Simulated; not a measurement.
# O6LaNbBa2, B3LYP: a self-consistent calculation at fixed positions

Program: an electronic-structure code (development build), plane waves with its own PAW datasets. The cell is a known structure type with other elements put in, at an estimated volume. It was generated, and needn't be a real material.

## Input

Lengths are in Å, energies in eV and positions fractional. Keys for the starting density, mixing and convergence are left out.

```yaml
crystal:
  lattice:
    - [3.072498, 3.065541, 4.329985]
    - [3.072498, -3.065541, 4.329985]
    - [3.092761, 3.065541, -4.329985]
  atoms:
    - { symbol: O, position: [0.292, 0.953, 0.193] }
    - { symbol: O, position: [0.24, 0.515, 0.807] }
    - { symbol: O, position: [0.708, 0.047, 0.807] }
    - { symbol: O, position: [0.76, 0.485, 0.193] }
    - { symbol: La, position: [0.0, 0.5, 0.5] }
    - { symbol: O, position: [0.276, 0.547, 0.271] }
    - { symbol: O, position: [0.724, 0.453, 0.729] }
    - { symbol: Nb, position: [0.5, 0.5, 0.0] }
    - { symbol: Ba, position: [0.7509, 0.9981, 0.2472] }
    - { symbol: Ba, position: [0.2491, 0.0019, 0.7528] }
kpoints:
  mp_grid: { grid: [2, 3, 2], shift: [0, 0, 0] }
magnetization:
  spin_polarized: false
scf:
  occupations: { method: fermi_dirac }
hamiltonian:
  pseudopotentials: { kind: paw }
  xc: b3lyp
basis:
  ecutwfc: 420
```

## Result

The hybrid ran on the mesh above. Its free energy and density were then corrected to a 4×4×4 mesh, by adding the change that a BLYP run showed between the two meshes.

- Free energy: -26193.2741 eV per cell, -2619.3274 eV per atom (its zero depends on the PAW datasets)
- Valence electrons: 80
- k-points at the start of the run: 8
- Spin: not polarised

Electrons near each atom are the smooth valence density's integral over a sphere (radii in Å: O 0.95, La 1.40, Nb 1.40, Ba 1.40). The spheres may overlap, only waves up to 11 Å⁻¹ are summed, and the values aren't ionic charges.

| Atom | Electrons |
|---|---|
| O 1 | 5.76 |
| O 2 | 5.76 |
| O 3 | 5.76 |
| O 4 | 5.76 |
| La 5 | 8.30 |
| O 6 | 5.76 |
| O 7 | 5.76 |
| Nb 8 | 12.06 |
| Ba 9 | 7.32 |
| Ba 10 | 7.32 |

Long-wave Fourier components of the smooth valence density, as its integral over the cell times exp(-iG·r), in electrons:

| h k l | d, Å | Re | Im |
|---|---|---|---|
| 0 0 1 | 5.028 | 9.05 | 0.00 |
| 1 1 0 | 5.017 | 8.01 | 0.00 |
| 0 1 -1 | 5.004 | -6.37 | 0.00 |
| 1 0 0 | 5.004 | -6.37 | 0.00 |
| 1 0 1 | 4.347 | -14.9 | 0.00 |
| 0 1 0 | 4.347 | -14.9 | 0.00 |
| 1 1 -1 | 4.330 | 14.3 | 0.00 |
| 1 1 1 | 3.083 | 8.58 | 0.00 |
| 0 1 -2 | 3.070 | -9.67 | 0.00 |
| 1 0 -1 | 3.070 | -9.67 | 0.00 |
| 1 -1 1 | 3.066 | 9.07 | 0.00 |
| 2 1 0 | 3.065 | -10.2 | 0.00 |
| 1 2 -1 | 3.065 | -10.2 | 0.00 |
| 0 1 1 | 2.626 | 2.62 | 0.00 |

This state isn't known to be the ground state.
